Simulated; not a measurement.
# LaAlO3, PBE: a self-consistent calculation at fixed positions

Program: an electronic-structure code (development build), plane waves with its own PAW datasets. The cell is a slab in vacuum. It was generated, and needn't be a real material.

## Input

Lengths are in Å, energies in eV and positions fractional. Keys for the starting density, mixing and convergence are left out.

```yaml
crystal:
  lattice:
    - [5.42353, 0.0, 0.0]
    - [0.105909, -3.721775, 0.0]
    - [0.0, 0.0, 18.36420153]
  atoms:
    - { symbol: La, position: [0.618235, 0.008397, 0.5359208] }
    - { symbol: Al, position: [0.115534, 0.495328, 0.53600468] }
    - { symbol: O, position: [0.121467, 0.995253, 0.53714296] }
    - { symbol: O, position: [0.871425, 0.50049, 0.46285704] }
    - { symbol: O, position: [0.377308, 0.508751, 0.4639257] }
kpoints:
  mp_grid: { grid: [4, 5, 1], shift: [0.0, 0.0, 0.0] }
magnetization:
  spin_polarized: false
scf:
  occupations: { method: gaussian, width: 0.0663 }
  lower_state_search: "off"
hamiltonian:
  pseudopotentials: { kind: paw }
  xc: pbe
efield:
  axis: 3
  dipole_correction: true
  amplitude: 0.176
basis:
  ecutwfc: 420
```

## Result

- Free energy: -8491.2975 eV per cell, -1698.2595 eV per atom (its zero depends on the PAW datasets)
- Energy extrapolated to zero smearing: -8491.2944 eV per cell
- Valence electrons: 32
- k-points at the start of the run: 11
- Spin: not polarised

Electrons near each atom are the smooth valence density's integral over a sphere (radii in Å: La 1.40, Al 1.40, O 0.95). The spheres may overlap, only waves up to 11 Å⁻¹ are summed, and the values aren't ionic charges.

| Atom | Electrons |
|---|---|
| La 1 | 8.13 |
| Al 2 | 3.26 |
| O 3 | 5.67 |
| O 4 | 5.49 |
| O 5 | 5.48 |

Long-wave Fourier components of the smooth valence density, as its integral over the cell times exp(-iG·r), in electrons:

| h k l | d, Å | Re | Im |
|---|---|---|---|
| 0 0 1 | 18.364 | -30.6 | 1.46 |
| 0 0 2 | 9.182 | 26.6 | -2.41 |
| 0 0 3 | 6.121 | -21.1 | 2.62 |
| 1 0 0 | 5.421 | -0.35 | 0.23 |
| 1 0 1 | 5.199 | 0.43 | -0.17 |
| 1 0 -1 | 5.199 | 0.22 | -0.22 |
| 1 0 2 | 4.668 | -0.47 | 0.02 |
| 1 0 -2 | 4.668 | -0.03 | 0.18 |
| 0 0 4 | 4.591 | 14.9 | -2.20 |
| 1 0 3 | 4.059 | 0.52 | 0.21 |
| 1 0 -3 | 4.059 | -0.21 | -0.16 |
| 0 1 0 | 3.722 | -0.50 | 0.13 |
| 0 0 5 | 3.673 | -8.83 | 1.39 |
| 0 1 1 | 3.648 | 0.63 | 4.34 |

This state isn't known to be the ground state.
